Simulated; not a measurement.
# Ba3MgNb2O9, r2SCAN: a self-consistent calculation at fixed positions

Program: an electronic-structure code (development build), plane waves with its own PAW datasets. The cell is disordered. It was generated, and needn't be a real material.

## Input

Lengths are in Å, energies in eV and positions fractional. Keys for the starting density, mixing and convergence are left out.

```yaml
crystal:
  lattice:
    - [4.871831, -4.066371, 0.282629]
    - [1.538644, 5.56393, 0.160556]
    - [0.335222, -0.222206, 6.215811]
  atoms:
    - { symbol: Ba, position: [0.020208, 0.188735, 0.306331] }
    - { symbol: Ba, position: [0.418984, 0.79861, 0.211874] }
    - { symbol: Ba, position: [0.8296, 0.472106, 0.679453] }
    - { symbol: Mg, position: [0.328259, 0.972074, 0.807258] }
    - { symbol: Nb, position: [0.53434, 0.358827, 0.312898] }
    - { symbol: Nb, position: [0.70559, 0.90089, 0.716511] }
    - { symbol: O, position: [0.909151, 0.556809, 0.223458] }
    - { symbol: O, position: [0.260698, 0.449568, 0.957808] }
    - { symbol: O, position: [0.379591, 0.260688, 0.011028] }
    - { symbol: O, position: [0.56958, 0.079357, 0.509919] }
    - { symbol: O, position: [0.042698, 0.782769, 0.375107] }
    - { symbol: O, position: [0.150425, 0.97944, 0.566303] }
    - { symbol: O, position: [0.632394, 0.219663, 0.01595] }
    - { symbol: O, position: [0.986957, 0.375233, 0.976228] }
    - { symbol: O, position: [0.802217, 0.07707, 0.00427] }
kpoints:
  mp_grid: { grid: [3, 4, 3], shift: [0.5, 0.5, 0.0] }
magnetization:
  spin_polarized: false
scf:
  occupations: { method: cold, width: 0.0415 }
  lower_state_search: "off"
hamiltonian:
  pseudopotentials: { kind: paw }
  xc: r2scan
basis:
  ecutwfc: 500
```

## Result

- Free energy: -34043.1670 eV per cell, -2269.5445 eV per atom (its zero depends on the PAW datasets)
- Energy extrapolated to zero smearing: -34043.1670 eV per cell
- Valence electrons: 120
- k-points at the start of the run: 18
- Spin: not polarised

Electrons near each atom are the smooth valence density's integral over a sphere (radii in Å: Ba 1.40, Mg 1.40, Nb 1.40, O 0.95). The spheres may overlap, only waves up to 11 Å⁻¹ are summed, and the values aren't ionic charges.

| Atom | Electrons |
|---|---|
| Ba 1 | 7.71 |
| Ba 2 | 7.68 |
| Ba 3 | 7.70 |
| Mg 4 | 9.45 |
| Nb 5 | 11.46 |
| Nb 6 | 11.49 |
| O 7 | 5.65 |
| O 8 | 5.60 |
| O 9 | 5.71 |
| O 10 | 5.78 |
| O 11 | 5.70 |
| O 12 | 5.69 |
| O 13 | 5.75 |
| O 14 | 5.68 |
| O 15 | 5.77 |

Long-wave Fourier components of the smooth valence density, as the integral over the cell of the density times exp(-iG·r), in electrons:

| h k l | d, Å | Re | Im |
|---|---|---|---|
| 0 0 1 | 6.182 | 6.33 | -4.26 |
| 1 0 0 | 5.747 | -5.73 | 6.43 |
| 0 1 0 | 5.255 | 11.0 | -14.8 |
| 1 -1 0 | 5.061 | -13.1 | -8.48 |
| 1 0 1 | 4.492 | -6.94 | -5.62 |
| 0 1 1 | 4.123 | -14.8 | 2.23 |
| 1 -1 1 | 4.021 | -10.9 | 11.2 |
| 1 0 -1 | 3.973 | -0.82 | -1.84 |
| 0 1 -1 | 3.895 | -2.38 | -28.8 |
| 1 -1 -1 | 3.819 | 0.78 | 16.7 |
| 1 1 0 | 3.263 | -4.77 | 5.26 |
| 2 -1 0 | 3.124 | -8.03 | -2.20 |
| 0 0 2 | 3.091 | -0.58 | 5.51 |
| 1 1 1 | 3.020 | 0.86 | -7.48 |

This state isn't known to be the ground state.
